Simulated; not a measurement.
# Fe2Si2O6, a composed functional: a self-consistent calculation at fixed positions

Program: an electronic-structure code (development build), plane waves with its own PAW datasets. The cell is a known structure type with other elements put in, then strained and with its atoms displaced. It was generated, and needn't be a real material.

## Input

Lengths are in Å, energies in eV and positions fractional. Keys for the starting density, mixing and convergence are left out.

```yaml
crystal:
  lattice:
    - [4.698213, -0.138255, 0.049826]
    - [-2.468839, 4.430529, 0.179238]
    - [0.131838, -2.661502, 5.055664]
  atoms:
    - { symbol: Fe, position: [0.994958, 0.999156, 0.004013] }
    - { symbol: Fe, position: [0.496506, 0.983873, 0.488371] }
    - { symbol: Si, position: [0.267692, 0.50587, 0.746898] }
    - { symbol: Si, position: [0.753036, 0.505166, 0.252179] }
    - { symbol: O, position: [0.556582, 0.50465, 0.753823] }
    - { symbol: O, position: [0.244222, 0.807616, 0.746964] }
    - { symbol: O, position: [0.954676, 0.201462, 0.7442] }
    - { symbol: O, position: [0.446089, 0.508154, 0.268942] }
    - { symbol: O, position: [0.722407, 0.182836, 0.24483] }
    - { symbol: O, position: [0.037409, 0.788498, 0.248865] }
kpoints:
  mp_grid: { grid: [5, 5, 4], shift: [0.5, 0.5, 0.5] }
magnetization:
  spin_polarized: false
scf:
  occupations: { method: methfessel_paxton, width: 0.0777 }
  lower_state_search: "off"
hamiltonian:
  pseudopotentials: { kind: paw }
  xc: { exchange: r2scan, correlation: pbe }
basis:
  ecutwfc: 500
```

## Result

- Free energy: -13658.6233 eV per cell, -1365.8623 eV per atom (its zero depends on the PAW datasets)
- Energy extrapolated to zero smearing: -13658.6233 eV per cell
- Valence electrons: 76
- k-points at the start of the run: 50
- Spin: not polarised

Electrons near each atom are the smooth valence density's integral over a sphere (radii in Å: Fe 1.40, Si 1.40, O 0.95). The spheres may overlap, only waves up to 11 Å⁻¹ are summed, and the values aren't ionic charges.

| Atom | Electrons |
|---|---|
| Fe 1 | 15.37 |
| Fe 2 | 15.56 |
| Si 3 | 8.43 |
| Si 4 | 8.74 |
| O 5 | 6.06 |
| O 6 | 5.89 |
| O 7 | 5.95 |
| O 8 | 5.99 |
| O 9 | 5.93 |
| O 10 | 6.07 |

Long-wave Fourier components of the smooth valence density, as the integral over the cell of the density times exp(-iG·r), in electrons:

| h k l | d, Å | Re | Im |
|---|---|---|---|
| 0 0 1 | 5.173 | -0.67 | -1.31 |
| 1 -1 0 | 4.108 | 0.26 | 0.95 |
| 1 0 0 | 3.964 | -0.60 | 0.41 |
| 0 1 0 | 3.952 | 18.8 | 2.12 |
| 1 -1 1 | 3.679 | 18.2 | 0.06 |
| 1 0 -1 | 3.485 | 18.1 | -0.28 |
| 1 -1 -1 | 2.895 | 26.4 | -1.96 |
| 1 0 1 | 2.891 | 27.7 | 2.23 |
| 0 1 -2 | 2.765 | 26.6 | 1.04 |
| 0 1 1 | 2.647 | 1.04 | -2.15 |
| 0 0 2 | 2.587 | -5.22 | 1.41 |
| 1 -2 1 | 2.530 | 10.5 | -1.56 |
| 1 -1 2 | 2.475 | -0.10 | 0.93 |
| 1 1 -1 | 2.401 | 7.43 | 0.39 |

This state isn't known to be the ground state. Spin polarisation was switched off, and a magnetic state may lie much lower.
